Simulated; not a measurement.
# Mo2Rb4O8, r2SCAN: a self-consistent calculation at fixed positions

Program: an electronic-structure code (development build), plane waves with its own PAW datasets. The cell is a slab in vacuum. It was generated, and needn't be a real material.

## Input

Lengths are in Å, energies in eV and positions fractional. Keys for the starting density, mixing and convergence are left out.

```yaml
crystal:
  lattice:
    - [10.310719, 0.0, 0.0]
    - [0.284749, 7.340103, 0.0]
    - [0.0, 0.0, 20.51349982]
  atoms:
    - { symbol: Mo, position: [0.67178, 0.454507, 0.45262893] }
    - { symbol: Mo, position: [0.204592, 0.669223, 0.41436128] }
    - { symbol: Rb, position: [0.397654, 0.383014, 0.57902087] }
    - { symbol: Rb, position: [0.075913, 0.12863, 0.48076773] }
    - { symbol: O, position: [0.245626, 0.040714, 0.58563872] }
    - { symbol: O, position: [0.227925, 0.471777, 0.47403409] }
    - { symbol: O, position: [0.56228, 0.255423, 0.44525002] }
    - { symbol: O, position: [0.312672, 0.870283, 0.42123134] }
    - { symbol: Rb, position: [0.515772, 0.908374, 0.50708061] }
    - { symbol: Rb, position: [0.957473, 0.604971, 0.55291963] }
    - { symbol: O, position: [0.845789, 0.352981, 0.44130984] }
    - { symbol: O, position: [0.822723, 0.967667, 0.52637298] }
    - { symbol: O, position: [0.028747, 0.759283, 0.42372171] }
    - { symbol: O, position: [0.65421, 0.54128, 0.53343847] }
kpoints:
  mp_grid: { grid: [2, 3, 1], shift: [0.0, 0.0, 0.0] }
magnetization:
  spin_polarized: false
scf:
  occupations: { method: methfessel_paxton, width: 0.0566 }
  lower_state_search: "off"
hamiltonian:
  pseudopotentials: { kind: paw }
  xc: r2scan
efield:
  axis: 3
  dipole_correction: true
  amplitude: -0.119
basis:
  ecutwfc: 500
```

## Result

- Free energy: -27586.9785 eV per cell, -1970.4985 eV per atom (its zero depends on the PAW datasets)
- Energy extrapolated to zero smearing: -27586.9763 eV per cell
- Valence electrons: 112
- k-points at the start of the run: 4
- Spin: not polarised

Electrons near each atom are the smooth valence density's integral over a sphere (radii in Å: Mo 1.40, Rb 1.40, O 0.95). The spheres may overlap, only waves up to 11 Å⁻¹ are summed, and the values aren't ionic charges.

| Atom | Electrons |
|---|---|
| Mo 1 | 13.12 |
| Mo 2 | 12.87 |
| Rb 3 | 7.44 |
| Rb 4 | 7.46 |
| O 5 | 5.33 |
| O 6 | 5.58 |
| O 7 | 5.55 |
| O 8 | 5.56 |
| Rb 9 | 7.45 |
| Rb 10 | 7.44 |
| O 11 | 5.51 |
| O 12 | 5.29 |
| O 13 | 5.52 |
| O 14 | 5.67 |

Long-wave Fourier components of the smooth valence density, as its integral over the cell times exp(-iG·r), in electrons:

| h k l | d, Å | Re | Im |
|---|---|---|---|
| 0 0 1 | 20.514 | -103 | -10.2 |
| 1 0 0 | 10.303 | -0.13 | -7.71 |
| 0 0 2 | 10.257 | 79.4 | 17.9 |
| 1 0 1 | 9.207 | -1.76 | 1.73 |
| 1 0 -1 | 9.207 | 2.47 | 7.85 |
| 0 1 0 | 7.340 | -16.2 | 5.03 |
| 1 0 2 | 7.269 | 2.60 | 7.50 |
| 1 0 -2 | 7.269 | -4.50 | -2.22 |
| 0 1 1 | 6.911 | 20.3 | 0.82 |
| 0 1 -1 | 6.911 | 9.26 | -8.24 |
| 0 0 3 | 6.838 | -47.8 | -21.5 |
| 1 1 0 | 6.091 | 14.9 | -0.36 |
| 0 1 2 | 5.969 | -19.1 | -7.69 |
| 0 1 -2 | 5.969 | -2.92 | 8.29 |

This state isn't known to be the ground state.
